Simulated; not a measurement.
# CdV3Mg, RPBE: a self-consistent calculation at fixed positions

Program: an electronic-structure code (development build), plane waves with its own PAW datasets. The cell is a crystal's, with a point defect. It was generated, and needn't be a real material.

## Input

Lengths are in Å, energies in eV and positions fractional. Keys for the starting density, mixing and convergence are left out.

```yaml
crystal:
  lattice:
    - [5.396487, -0.017059, -0.00078]
    - [-0.017059, 5.457502, 0.016685]
    - [-0.00078, 0.016685, 5.436095]
  atoms:
    - { symbol: Cd, position: [0.003355, 0.00642, 0.984297] }
    - { symbol: V, position: [0.493687, 0.997037, 0.492147] }
    - { symbol: V, position: [0.999273, 0.502227, 0.513374] }
    - { symbol: V, position: [0.507249, 0.483405, 0.99954] }
    - { symbol: Mg, position: [0.060486, 0.457998, 0.929136] }
kpoints:
  mp_grid: { grid: [4, 4, 4], shift: [0.5, 0.0, 0.5] }
magnetization:
  spin_polarized: false
scf:
  occupations: { method: fermi_dirac, width: 0.0128 }
  lower_state_search: "off"
hamiltonian:
  pseudopotentials: { kind: paw }
  xc: rpbe
basis:
  ecutwfc: 420
```

## Result

- Free energy: -18926.7528 eV per cell, -3785.3506 eV per atom (its zero depends on the PAW datasets)
- Energy extrapolated to zero smearing: -18926.7485 eV per cell
- Valence electrons: 69
- k-points at the start of the run: 32
- Spin: not polarised

Electrons near each atom are the smooth valence density's integral over a sphere (radii in Å: Cd 1.40, V 1.40, Mg 1.40). The spheres may overlap, only waves up to 11 Å⁻¹ are summed, and the values aren't ionic charges.

| Atom | Electrons |
|---|---|
| Cd 1 | 18.58 |
| V 2 | 11.32 |
| V 3 | 11.56 |
| V 4 | 11.51 |
| Mg 5 | 9.35 |

Long-wave Fourier components of the smooth valence density, as its integral over the cell times exp(-iG·r), in electrons:

| h k l | d, Å | Re | Im |
|---|---|---|---|
| 0 1 0 | 5.457 | -2.09 | -3.80 |
| 0 0 1 | 5.436 | 14.2 | 5.95 |
| 1 0 0 | 5.396 | 14.5 | -3.52 |
| 0 1 1 | 3.863 | -0.01 | -6.95 |
| 1 -1 0 | 3.849 | -0.45 | 3.26 |
| 0 1 -1 | 3.840 | -1.91 | -0.66 |
| 1 0 -1 | 3.830 | 11.1 | -8.16 |
| 1 0 1 | 3.829 | 13.6 | 3.76 |
| 1 1 0 | 3.825 | -1.91 | 0.10 |
| 1 -1 -1 | 3.148 | 35.7 | 4.71 |
| 1 -1 1 | 3.135 | 31.8 | 1.83 |
| 1 1 1 | 3.134 | 32.2 | -1.21 |
| 1 1 -1 | 3.122 | 32.7 | 2.86 |
| 0 2 0 | 2.729 | 41.3 | 4.06 |

This state isn't known to be the ground state.
